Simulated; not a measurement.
# SiAg2S4Ba, a composed functional: a self-consistent calculation at fixed positions

Program: an electronic-structure code (development build), plane waves with its own PAW datasets. The cell is a known structure type with other elements put in, then strained and with its atoms displaced. It was generated, and needn't be a real material.

## Input

Lengths are in Å, energies in eV and positions fractional. Keys for the starting density, mixing and convergence are left out.

```yaml
crystal:
  lattice:
    - [-3.507625, 3.488381, 4.070641]
    - [3.244981, -3.454814, 3.818362]
    - [3.419218, 3.366408, -4.042053]
  atoms:
    - { symbol: Si, position: [0.500189, 0.498897, 0.009224] }
    - { symbol: Ag, position: [0.748543, 0.249072, 0.498732] }
    - { symbol: Ag, position: [0.250139, 0.743774, 0.500647] }
    - { symbol: S, position: [0.535908, 0.524622, 0.36916] }
    - { symbol: S, position: [0.459766, 0.839698, 0.997113] }
    - { symbol: S, position: [0.148209, 0.150836, 0.612388] }
    - { symbol: S, position: [0.854457, 0.462051, 0.99721] }
    - { symbol: Ba, position: [0.007045, 3.0e-06, 0.9959] }
kpoints:
  mp_grid: { grid: [4, 4, 4], shift: [0.5, 0.0, 0.5] }
magnetization:
  spin_polarized: false
scf:
  occupations: { method: methfessel_paxton, width: 0.0346 }
  lower_state_search: "off"
hamiltonian:
  pseudopotentials: { kind: paw }
  xc:
    exchange: { pbe: { weight: 1.0, kappa: 0.765, mu: 0.1341 } }
    correlation: pbe
basis:
  ecutwfc: 420
```

## Result

- Free energy: -25071.8778 eV per cell, -3133.9847 eV per atom (its zero depends on the PAW datasets)
- Energy extrapolated to zero smearing: -25071.8778 eV per cell
- Valence electrons: 76
- k-points at the start of the run: 32
- Spin: not polarised

Electrons near each atom are the smooth valence density's integral over a sphere (radii in Å: Si 1.40, Ag 1.40, S 1.32, Ba 1.40). The spheres may overlap, only waves up to 11 Å⁻¹ are summed, and the values aren't ionic charges.

| Atom | Electrons |
|---|---|
| Si 1 | 3.78 |
| Ag 2 | 18.06 |
| Ag 3 | 18.02 |
| S 4 | 5.46 |
| S 5 | 5.42 |
| S 6 | 5.40 |
| S 7 | 5.34 |
| Ba 8 | 7.35 |

Long-wave Fourier components of the smooth valence density, as its integral over the cell times exp(-iG·r), in electrons:

| h k l | d, Å | Re | Im |
|---|---|---|---|
| 1 0 -1 | 5.257 | 0.29 | -1.04 |
| 1 0 0 | 5.188 | 0.58 | -0.48 |
| 0 1 -1 | 5.152 | 0.98 | -0.19 |
| 0 1 0 | 4.923 | -0.31 | -0.26 |
| 1 -1 0 | 4.835 | -21.3 | 0.32 |
| 0 0 1 | 4.713 | -21.0 | -0.23 |
| 1 1 -1 | 3.938 | -28.2 | -0.95 |
| 1 -1 1 | 3.426 | 23.4 | -0.62 |
| 1 -1 -1 | 3.326 | 23.5 | -0.14 |
| 2 0 -1 | 3.137 | 30.6 | 9.21 |
| 1 1 -2 | 3.087 | 29.4 | -8.39 |
| 0 2 -1 | 2.977 | 28.5 | 9.28 |
| 1 1 0 | 2.961 | 29.0 | -7.60 |
| 2 -1 0 | 2.904 | 4.35 | -5.34 |

This state isn't known to be the ground state.
